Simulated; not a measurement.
# C2Cl2O4Pb2, r2SCAN0: a self-consistent calculation at fixed positions

Program: an electronic-structure code (development build), plane waves with its own PAW datasets. The cell is strained, with displaced atoms. It was generated, and needn't be a real material.

## Input

Lengths are in Å, energies in eV and positions fractional. Keys for the starting density, mixing and convergence are left out.

```yaml
crystal:
  lattice:
    - [2.866486, 2.896542, -0.00723]
    - [2.905739, -2.936261, -0.028228]
    - [0.890683, -0.039295, -9.219989]
  atoms:
    - { symbol: C, position: [0.649768, 0.367109, 0.503291] }
    - { symbol: C, position: [0.35655, 0.621544, 0.503763] }
    - { symbol: Cl, position: [0.284333, 0.26341, 0.876609] }
    - { symbol: Cl, position: [0.760065, 0.717432, 0.117167] }
    - { symbol: O, position: [0.785763, 0.343606, 0.615343] }
    - { symbol: O, position: [0.685576, 0.202952, 0.387114] }
    - { symbol: O, position: [0.222198, 0.694257, 0.385327] }
    - { symbol: O, position: [0.319733, 0.797529, 0.608186] }
    - { symbol: Pb, position: [0.778911, 0.787204, 0.777033] }
    - { symbol: Pb, position: [0.213885, 0.223907, 0.22665] }
kpoints:
  mp_grid: { grid: [3, 3, 1], shift: [0, 0, 0] }
magnetization:
  spin_polarized: false
scf:
  occupations: { method: fermi_dirac }
hamiltonian:
  pseudopotentials: { kind: paw }
  xc: r2scan0
basis:
  ecutwfc: 500
```

## Result

The hybrid ran on the mesh above. Its free energy and density were then corrected to a 5×5×2 mesh, by adding the change that an r2SCAN run showed between the two meshes.

- Free energy: -28781.0719 eV per cell, -2878.1072 eV per atom (its zero depends on the PAW datasets)
- Valence electrons: 74
- k-points at the start of the run: 5
- Spin: not polarised

Electrons near each atom are the smooth valence density's integral over a sphere (radii in Å: C 1.06, Cl 1.28, O 0.95, Pb 1.40). The spheres may overlap, only waves up to 11 Å⁻¹ are summed, and the values aren't ionic charges.

| Atom | Electrons |
|---|---|
| C 1 | 5.52 |
| C 2 | 5.47 |
| Cl 3 | 6.25 |
| Cl 4 | 6.25 |
| O 5 | 6.09 |
| O 6 | 5.92 |
| O 7 | 5.98 |
| O 8 | 6.01 |
| Pb 9 | 11.74 |
| Pb 10 | 11.74 |

Long-wave Fourier components of the smooth valence density, as its integral over the cell times exp(-iG·r), in electrons:

| h k l | d, Å | Re | Im |
|---|---|---|---|
| 0 0 1 | 9.214 | -11.5 | 0.15 |
| 0 0 2 | 4.607 | -9.69 | 0.28 |
| 0 1 0 | 4.118 | -3.04 | 0.22 |
| 1 0 0 | 4.066 | -2.36 | 0.23 |
| 0 1 1 | 3.874 | -7.30 | 0.02 |
| 1 0 1 | 3.816 | -6.97 | -0.79 |
| 0 1 -1 | 3.655 | 15.4 | -0.29 |
| 1 0 -1 | 3.630 | 16.3 | 1.63 |
| 0 1 2 | 3.197 | -2.79 | 2.58 |
| 1 0 2 | 3.156 | -2.78 | -0.96 |
| 0 0 3 | 3.071 | -6.20 | 0.37 |
| 0 1 -2 | 2.957 | -8.48 | -1.01 |
| 1 0 -2 | 2.951 | -8.63 | 1.09 |
| 1 -1 0 | 2.916 | 3.64 | -1.17 |

This state isn't known to be the ground state.
